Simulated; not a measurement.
# O4CaGeLi2, a composed functional: a self-consistent calculation at fixed positions

Program: an electronic-structure code (development build), plane waves with its own PAW datasets. The cell is strained, with displaced atoms. It was generated, and needn't be a real material.

## Input

Lengths are in Å, energies in eV and positions fractional. Keys for the starting density, mixing and convergence are left out.

```yaml
crystal:
  lattice:
    - [-2.390214, 2.45754, 3.112481]
    - [2.51768, -2.447963, 3.204378]
    - [2.472873, 2.530621, -3.105015]
  atoms:
    - { symbol: O, position: [0.29114, 0.315987, 0.323625] }
    - { symbol: O, position: [0.612204, 0.985903, 0.897587] }
    - { symbol: O, position: [0.974489, 0.959852, 0.614015] }
    - { symbol: O, position: [0.057499, 0.690936, 0.015136] }
    - { symbol: Ca, position: [0.483433, 0.504211, 0.00623] }
    - { symbol: Ge, position: [0.005177, 0.013253, 0.037256] }
    - { symbol: Li, position: [0.732313, 0.239334, 0.441614] }
    - { symbol: Li, position: [0.227172, 0.736314, 0.505723] }
kpoints:
  mp_grid: { grid: [5, 5, 5], shift: [0.0, 0.5, 0.5] }
magnetization:
  spin_polarized: false
scf:
  occupations: { method: gaussian, width: 0.0625 }
  lower_state_search: "off"
hamiltonian:
  pseudopotentials: { kind: paw }
  xc: { exchange: b88, correlation: pbe }
basis:
  ecutwfc: 420
```

## Result

- Free energy: -8813.4644 eV per cell, -1101.6831 eV per atom (its zero depends on the PAW datasets)
- Energy extrapolated to zero smearing: -8813.4644 eV per cell
- Valence electrons: 54
- k-points at the start of the run: 63
- Spin: not polarised

Electrons near each atom are the smooth valence density's integral over a sphere (radii in Å: O 0.95, Ca 1.40, Ge 1.40, Li 1.40). The spheres may overlap, only waves up to 11 Å⁻¹ are summed, and the values aren't ionic charges.

| Atom | Electrons |
|---|---|
| O 1 | 6.21 |
| O 2 | 5.95 |
| O 3 | 5.79 |
| O 4 | 6.03 |
| Ca 5 | 8.59 |
| Ge 6 | 17.96 |
| Li 7 | 3.35 |
| Li 8 | 5.08 |

Long-wave Fourier components of the smooth valence density, as the integral over the cell of the density times exp(-iG·r), in electrons:

| h k l | d, Å | Re | Im |
|---|---|---|---|
| 0 1 0 | 3.991 | 10.3 | 1.24 |
| 1 0 0 | 3.917 | 8.78 | -3.78 |
| 0 1 -1 | 3.909 | 8.99 | -0.78 |
| 1 0 -1 | 3.839 | 8.50 | 1.98 |
| 0 0 1 | 3.585 | 15.6 | -1.92 |
| 1 -1 0 | 3.469 | 15.5 | 1.31 |
| 1 1 -1 | 3.156 | 6.69 | 1.96 |
| 1 -1 1 | 2.493 | 5.56 | -3.49 |
| 1 -1 -1 | 2.493 | 7.72 | 4.53 |
| 1 1 0 | 2.405 | 13.5 | 10.2 |
| 0 2 -1 | 2.366 | 14.2 | -11.2 |
| 1 1 -2 | 2.334 | 18.3 | 14.9 |
| 2 0 -1 | 2.304 | 14.7 | -9.63 |
| 0 1 1 | 2.153 | -0.84 | 7.34 |

This state isn't known to be the ground state.
